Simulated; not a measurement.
# CaAs, ωPBEh: a self-consistent calculation at fixed positions

Program: an electronic-structure code (development build), plane waves with its own PAW datasets. The cell is a known structure type with other elements put in, then strained and with its atoms displaced. It was generated, and needn't be a real material.

## Input

Lengths are in Å, energies in eV and positions fractional. Keys for the starting density, mixing and convergence are left out.

```yaml
crystal:
  lattice:
    - [-0.029574, 2.908453, 2.963642]
    - [3.027423, -0.095331, 3.029398]
    - [3.017905, 2.964691, -0.085813]
  atoms:
    - { symbol: Ca, position: [0.510318, 0.514908, 0.493807] }
    - { symbol: As, position: [0.011377, 0.997396, 0.992326] }
kpoints:
  mp_grid: { grid: [3, 3, 3], shift: [0, 0, 0] }
magnetization:
  spin_polarized: false
scf:
  occupations: { method: fermi_dirac }
hamiltonian:
  pseudopotentials: { kind: paw }
  xc: wpbeh
basis:
  ecutwfc: 420
```

## Result

The hybrid ran on the mesh above. Its free energy and density were then corrected to a 5×5×5 mesh, by adding the change that a PBE run showed between the two meshes.

- Free energy: -6677.0244 eV per cell, -3338.5122 eV per atom (its zero depends on the PAW datasets)
- Valence electrons: 25
- k-points at the start of the run: 14
- Spin: not polarised

Electrons near each atom are the smooth valence density's integral over a sphere (radii in Å: Ca 1.40, As 1.40). The spheres may overlap, only waves up to 11 Å⁻¹ are summed, and the values aren't ionic charges.

| Atom | Electrons |
|---|---|
| Ca 1 | 8.40 |
| As 2 | 13.97 |

Long-wave Fourier components of the smooth valence density, as the integral over the cell of the density times exp(-iG·r), in electrons:

| h k l | d, Å | Re | Im |
|---|---|---|---|
| 0 1 0 | 3.553 | 4.82 | 0.78 |
| 0 0 1 | 3.538 | 4.79 | 0.29 |
| 1 0 0 | 3.450 | 4.78 | -0.38 |
| 1 1 1 | 3.405 | 4.84 | 0.67 |
| 0 1 1 | 3.037 | 15.7 | 0.35 |
| 1 1 0 | 3.037 | 15.7 | -1.44 |
| 1 0 1 | 2.981 | 15.5 | -0.38 |
| 0 1 -1 | 2.183 | 11.7 | -0.78 |
| 1 0 -1 | 2.155 | 11.5 | -1.32 |
| 1 -1 0 | 2.142 | 11.5 | -0.55 |
| 1 2 1 | 2.140 | 11.5 | -0.76 |
| 1 1 2 | 2.114 | 11.4 | 0.00 |
| 2 1 1 | 2.076 | 11.2 | -1.28 |
| 1 1 -1 | 1.855 | 3.33 | -0.05 |

This state isn't known to be the ground state.
